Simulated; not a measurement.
# Ga, r2SCAN: a self-consistent calculation at fixed positions

Program: an electronic-structure code (development build), plane waves with its own PAW datasets. The system is an isolated atom, molecule or cluster in a periodic box.

## Input

Lengths are in Å, energies in eV and positions fractional. Keys for the starting density, mixing and convergence are left out.

```yaml
crystal:
  lattice:
    - [8.481806, 0.0, 0.0]
    - [0.0, 10.409587, 0.0]
    - [0.0, 0.0, 8.824153]
  atoms:
    - { symbol: Ga, position: [0.329609, 0.422479, 0.627267] }
kpoints:
  mp_grid: { grid: [1, 1, 1], shift: [0.0, 0.0, 0.0] }
magnetization:
  spin_polarized: false
scf:
  occupations: { method: gaussian, width: 0.0771 }
  lower_state_search: "off"
hamiltonian:
  pseudopotentials: { kind: paw }
  xc: r2scan
basis:
  ecutwfc: 500
```

## Result

- Free energy: -3786.9721 eV per cell, -3786.9721 eV per atom (its zero depends on the PAW datasets)
- Energy extrapolated to zero smearing: -3786.9500 eV per cell
- Valence electrons: 13
- k-points at the start of the run: 1
- Spin: not polarised

Electrons near each atom are the smooth valence density's integral over a sphere (radii in Å: Ga 1.40). The spheres may overlap, only waves up to 11 Å⁻¹ are summed, and the values aren't ionic charges.

| Atom | Electrons |
|---|---|
| Ga 1 | 11.48 |

Long-wave Fourier components of the smooth valence density, as its integral over the cell times exp(-iG·r), in electrons:

| h k l | d, Å | Re | Im |
|---|---|---|---|
| 0 1 0 | 10.410 | -10.9 | -5.75 |
| 0 0 1 | 8.824 | -8.60 | 8.85 |
| 1 0 0 | 8.482 | -5.89 | -10.8 |
| 0 1 1 | 6.731 | 11.2 | -3.61 |
| 0 1 -1 | 6.731 | 3.29 | 11.3 |
| 1 1 0 | 6.575 | 0.15 | 11.7 |
| 1 -1 0 | 6.575 | 9.77 | 6.45 |
| 1 0 1 | 6.115 | 11.3 | 3.14 |
| 1 0 -1 | 6.115 | -3.46 | 11.2 |
| 1 1 1 | 5.273 | -8.15 | -7.71 |
| 1 1 -1 | 5.273 | 7.94 | -7.93 |
| 1 -1 1 | 5.273 | -11.0 | 2.41 |
| 1 -1 -1 | 5.273 | -2.09 | -11.0 |
| 0 2 0 | 5.205 | 6.05 | 8.91 |

This state isn't known to be the ground state.
